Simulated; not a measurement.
# Sc6Sb2Fe, PBE: a self-consistent calculation at fixed positions

Program: an electronic-structure code (development build), plane waves with its own PAW datasets. The cell is strained, with displaced atoms. It was generated, and needn't be a real material.

## Input

Lengths are in Å, energies in eV and positions fractional. Keys for the starting density, mixing and convergence are left out.

```yaml
crystal:
  lattice:
    - [3.750186, 6.57124, -0.003015]
    - [-3.918968, 6.668687, 0.180881]
    - [-0.095426, 0.053288, 3.898736]
  atoms:
    - { symbol: Sc, position: [0.234139, 0.763737, 0.995103] }
    - { symbol: Sc, position: [0.736053, 0.002084, 0.026464] }
    - { symbol: Sc, position: [0.008156, 0.258984, 0.960617] }
    - { symbol: Sb, position: [0.346904, 0.36083, 0.988635] }
    - { symbol: Sb, position: [0.698469, 0.668651, 0.911037] }
    - { symbol: Sc, position: [0.603626, 0.400688, 0.457625] }
    - { symbol: Sc, position: [0.386515, 0.984406, 0.522377] }
    - { symbol: Sc, position: [0.980544, 0.585266, 0.464102] }
    - { symbol: Fe, position: [0.976082, 0.036869, 0.423943] }
kpoints:
  mp_grid: { grid: [3, 3, 5], shift: [0.5, 0.5, 0.5] }
magnetization:
  spin_polarized: false
scf:
  occupations: { method: fermi_dirac }
  lower_state_search: "off"
hamiltonian:
  pseudopotentials: { kind: paw }
  xc: pbe
basis:
  ecutwfc: 420
```

## Result

- Free energy: -30267.7828 eV per cell, -3363.0870 eV per atom (its zero depends on the PAW datasets)
- Energy extrapolated to zero smearing: -30267.6182 eV per cell
- Valence electrons: 112
- k-points at the start of the run: 23
- Spin: not polarised

Electrons near each atom are the smooth valence density's integral over a sphere (radii in Å: Sc 1.40, Sb 1.40, Fe 1.40). The spheres may overlap, only waves up to 11 Å⁻¹ are summed, and the values aren't ionic charges.

| Atom | Electrons |
|---|---|
| Sc 1 | 9.54 |
| Sc 2 | 9.62 |
| Sc 3 | 9.64 |
| Sb 4 | 13.35 |
| Sb 5 | 13.45 |
| Sc 6 | 9.52 |
| Sc 7 | 9.49 |
| Sc 8 | 9.63 |
| Fe 9 | 15.62 |

Long-wave Fourier components of the smooth valence density, as its integral over the cell times exp(-iG·r), in electrons:

| h k l | d, Å | Re | Im |
|---|---|---|---|
| 0 1 0 | 6.701 | 2.95 | -1.96 |
| 1 1 0 | 6.617 | 4.59 | -1.44 |
| 1 0 0 | 6.561 | 7.36 | 4.16 |
| 0 0 1 | 3.894 | 8.36 | -1.41 |
| 1 2 0 | 3.864 | 18.6 | -10.9 |
| 1 -1 0 | 3.830 | 14.8 | 1.27 |
| 2 1 0 | 3.783 | 12.0 | -8.76 |
| 0 1 1 | 3.451 | -13.7 | -3.89 |
| 1 1 1 | 3.395 | -2.19 | -3.53 |
| 1 0 -1 | 3.391 | -8.22 | 4.11 |
| 0 2 0 | 3.351 | 9.55 | -0.57 |
| 1 1 -1 | 3.318 | -15.7 | 17.0 |
| 2 2 0 | 3.308 | 7.05 | 4.84 |
| 1 0 1 | 3.308 | -8.40 | -9.19 |

This state isn't known to be the ground state.
